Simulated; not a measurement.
# Cu6Ga2, PBE0: a self-consistent calculation at fixed positions

Program: an electronic-structure code (development build), plane waves with its own PAW datasets. The cell is a known structure type with other elements put in, then strained and with its atoms displaced. It was generated, and needn't be a real material.

## Input

Lengths are in Å, energies in eV and positions fractional. Keys for the starting density, mixing and convergence are left out.

```yaml
crystal:
  lattice:
    - [4.185343, 0.000962, -0.006106]
    - [-2.091838, 3.626839, 0.00138]
    - [-0.010723, -0.003392, 7.342961]
  atoms:
    - { symbol: Cu, position: [0.011578, 0.003564, 0.199429] }
    - { symbol: Cu, position: [0.012305, 0.015446, 0.799582] }
    - { symbol: Ga, position: [0.315157, 0.645362, 0.292863] }
    - { symbol: Ga, position: [0.663061, 0.342848, 0.702274] }
    - { symbol: Cu, position: [0.312773, 0.646491, 0.5877] }
    - { symbol: Cu, position: [0.659723, 0.332093, 0.420183] }
    - { symbol: Cu, position: [0.327483, 0.662449, 0.958741] }
    - { symbol: Cu, position: [0.675924, 0.343159, 0.052462] }
kpoints:
  mp_grid: { grid: [3, 3, 2], shift: [0, 0, 0] }
magnetization:
  spin_polarized: false
scf:
  occupations: { method: methfessel_paxton, width: 0.1171 }
hamiltonian:
  pseudopotentials: { kind: paw }
  xc: pbe0
basis:
  ecutwfc: 420
```

## Result

The hybrid ran on the mesh above. Its free energy and density were then corrected to a 5×5×3 mesh, by adding the change that a PBE run showed between the two meshes.

- Free energy: -47311.6178 eV per cell, -5913.9522 eV per atom (its zero depends on the PAW datasets)
- Valence electrons: 140
- k-points at the start of the run: 10
- Spin: not polarised

Electrons near each atom are the smooth valence density's integral over a sphere (radii in Å: Cu 1.40, Ga 1.40). The spheres may overlap, only waves up to 11 Å⁻¹ are summed, and the values aren't ionic charges.

| Atom | Electrons |
|---|---|
| Cu 1 | 18.60 |
| Cu 2 | 18.58 |
| Ga 3 | 12.46 |
| Ga 4 | 12.56 |
| Cu 5 | 18.79 |
| Cu 6 | 18.85 |
| Cu 7 | 18.65 |
| Cu 8 | 18.65 |

Long-wave Fourier components of the smooth valence density, as its integral over the cell times exp(-iG·r), in electrons:

| h k l | d, Å | Re | Im |
|---|---|---|---|
| 0 0 1 | 7.343 | 7.72 | -0.51 |
| 0 0 2 | 3.671 | -0.43 | -3.32 |
| 0 1 0 | 3.627 | -14.4 | -3.18 |
| 1 0 0 | 3.626 | -6.63 | -4.11 |
| 1 -1 0 | 3.625 | -8.67 | -1.17 |
| 1 0 -1 | 3.255 | 5.39 | -0.42 |
| 0 1 -1 | 3.253 | 15.3 | 1.57 |
| 1 -1 -1 | 3.253 | 15.5 | 0.43 |
| 0 1 1 | 3.251 | 7.05 | 1.63 |
| 1 -1 1 | 3.248 | 4.19 | 1.40 |
| 1 0 1 | 3.247 | 15.8 | -0.01 |
| 1 0 -2 | 2.584 | -32.6 | 2.32 |
| 1 -1 -2 | 2.582 | -32.3 | -1.27 |
| 0 1 -2 | 2.582 | -33.2 | -1.54 |

This state isn't known to be the ground state.
